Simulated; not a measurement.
# Cm2O4, r2SCAN +U: a self-consistent calculation at fixed positions

Program: an electronic-structure code (development build), plane waves with its own PAW datasets. The cell is a known structure type with other elements put in, at an estimated volume. It was generated, and needn't be a real material.

## Input

Lengths are in Å, energies in eV and positions fractional. Keys for the starting density, mixing and convergence are left out.

```yaml
crystal:
  lattice:
    - [2.64932719, 2.64932719, 0.0]
    - [-2.64932719, 2.64932719, 0.0]
    - [0.0, 0.0, 5.29865438]
  atoms:
    - { symbol: Cm, position: [0.0, 0.0, 0.0], spin: 6.0 }
    - { symbol: Cm, position: [0.5, 0.5, 0.5], spin: 6.0 }
    - { symbol: O, position: [0.5, 0.0, 0.25] }
    - { symbol: O, position: [0.0, 0.5, 0.75] }
    - { symbol: O, position: [0.5, 0.0, 0.75] }
    - { symbol: O, position: [0.0, 0.5, 0.25] }
kpoints:
  mp_grid: { grid: [5, 5, 4], shift: [0.0, 0.0, 0.0] }
magnetization:
  spin_polarized: true
scf:
  occupations: { method: gaussian, width: 0.0144 }
hamiltonian:
  pseudopotentials: { kind: paw }
  xc: r2scan
  hubbard:
    projectors: all-electron-ortho-atomic
    sites: [{ species: Cm, l: f, u_eff: 7.44 }]
basis:
  ecutwfc: 500
```

## Result

- Free energy: -34677.2539 eV per cell, -5779.5423 eV per atom (its zero depends on the PAW datasets)
- Energy extrapolated to zero smearing: -34677.2537 eV per cell
- Valence electrons: 60
- k-points at the start of the run: 18
- Spin: collinear
- Total spin moment of the cell: about 12.0 μB

Electrons near each atom are the smooth valence density's integral over a sphere (radii in Å: Cm 1.40, O 0.95). The spheres may overlap, only waves up to 11 Å⁻¹ are summed, and the values aren't ionic charges. The spin moments are the program's own, from other spheres that don't overlap.

| Atom | Electrons | Spin moment, μB |
|---|---|---|
| Cm 1 | 15.61 | 6.25 |
| Cm 2 | 15.61 | 6.25 |
| O 3 | 5.74 | -0.41 |
| O 4 | 5.74 | -0.41 |
| O 5 | 5.74 | -0.41 |
| O 6 | 5.74 | -0.41 |

Long-wave Fourier components of the smooth valence density, as its integral over the cell times exp(-iG·r), in electrons:

| h k l | d, Å | Re | Im |
|---|---|---|---|
| 0 1 1 | 3.059 | 19.6 | 0.00 |
| 0 1 -1 | 3.059 | 19.6 | 0.00 |
| 1 0 1 | 3.059 | 19.6 | 0.00 |
| 1 0 -1 | 3.059 | 19.6 | 0.00 |
| 0 0 2 | 2.649 | 0.08 | 0.00 |
| 1 1 0 | 2.649 | 0.10 | 0.00 |
| 1 -1 0 | 2.649 | 0.10 | 0.00 |
| 0 2 0 | 1.873 | 20.6 | 0.00 |
| 1 1 2 | 1.873 | 20.6 | 0.00 |
| 1 1 -2 | 1.873 | 20.6 | 0.00 |
| 1 -1 2 | 1.873 | 20.6 | 0.00 |
| 1 -1 -2 | 1.873 | 20.6 | 0.00 |
| 2 0 0 | 1.873 | 20.6 | 0.00 |
| 0 1 3 | 1.598 | 6.51 | 0.00 |

This state isn't known to be the ground state. An open f shell has many self-consistent states, and a run often ends in a higher one.
